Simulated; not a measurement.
# Se4Mo2, PBE: a self-consistent calculation at fixed positions

Program: an electronic-structure code (development build), plane waves with its own PAW datasets. The cell is disordered. It was generated, and needn't be a real material.

## Input

Lengths are in Å, energies in eV and positions fractional. Keys for the starting density, mixing and convergence are left out.

```yaml
crystal:
  lattice:
    - [5.04574, -0.871784, 0.72871]
    - [0.343482, 4.999495, 1.19136]
    - [-0.859512, -0.735567, 4.799744]
  atoms:
    - { symbol: Se, position: [0.432954, 0.155084, 0.753339] }
    - { symbol: Se, position: [0.198778, 0.421426, 0.374974] }
    - { symbol: Se, position: [0.50235, 0.779767, 0.123457] }
    - { symbol: Se, position: [0.014486, 0.867462, 0.200388] }
    - { symbol: Mo, position: [0.837383, 0.629664, 0.717294] }
    - { symbol: Mo, position: [0.692062, 0.283179, 0.242767] }
kpoints:
  mp_grid: { grid: [4, 4, 4], shift: [0.5, 0.0, 0.0] }
magnetization:
  spin_polarized: false
scf:
  occupations: { method: fermi_dirac }
  lower_state_search: "off"
hamiltonian:
  pseudopotentials: { kind: paw }
  xc: pbe
basis:
  ecutwfc: 420
```

## Result

- Free energy: -31783.4732 eV per cell, -5297.2455 eV per atom (its zero depends on the PAW datasets)
- Energy extrapolated to zero smearing: -31783.3454 eV per cell
- Valence electrons: 92
- k-points at the start of the run: 32
- Spin: not polarised

Electrons near each atom are the smooth valence density's integral over a sphere (radii in Å: Se 1.40, Mo 1.40). The spheres may overlap, only waves up to 11 Å⁻¹ are summed, and the values aren't ionic charges.

| Atom | Electrons |
|---|---|
| Se 1 | 14.92 |
| Se 2 | 15.08 |
| Se 3 | 15.10 |
| Se 4 | 15.03 |
| Mo 5 | 12.19 |
| Mo 6 | 12.34 |

Long-wave Fourier components of the smooth valence density, as its integral over the cell times exp(-iG·r), in electrons:

| h k l | d, Å | Re | Im |
|---|---|---|---|
| 1 0 0 | 5.161 | -6.38 | 0.26 |
| 0 1 0 | 5.128 | -2.55 | 2.90 |
| 0 0 1 | 4.920 | 2.82 | -18.6 |
| 1 -1 0 | 3.763 | -0.20 | -11.8 |
| 0 1 1 | 3.678 | 20.4 | 14.0 |
| 1 0 -1 | 3.567 | -5.69 | 15.3 |
| 1 0 1 | 3.555 | -11.9 | -2.29 |
| 1 1 0 | 3.524 | -12.3 | 10.2 |
| 0 1 -1 | 3.435 | 5.10 | 12.1 |
| 1 -1 -1 | 3.068 | -22.2 | -1.83 |
| 1 1 1 | 2.927 | 9.78 | -33.9 |
| 1 -1 1 | 2.916 | 18.8 | -1.31 |
| 1 1 -1 | 2.806 | 6.04 | 13.5 |
| 2 0 0 | 2.580 | 10.2 | 0.86 |

This state isn't known to be the ground state.
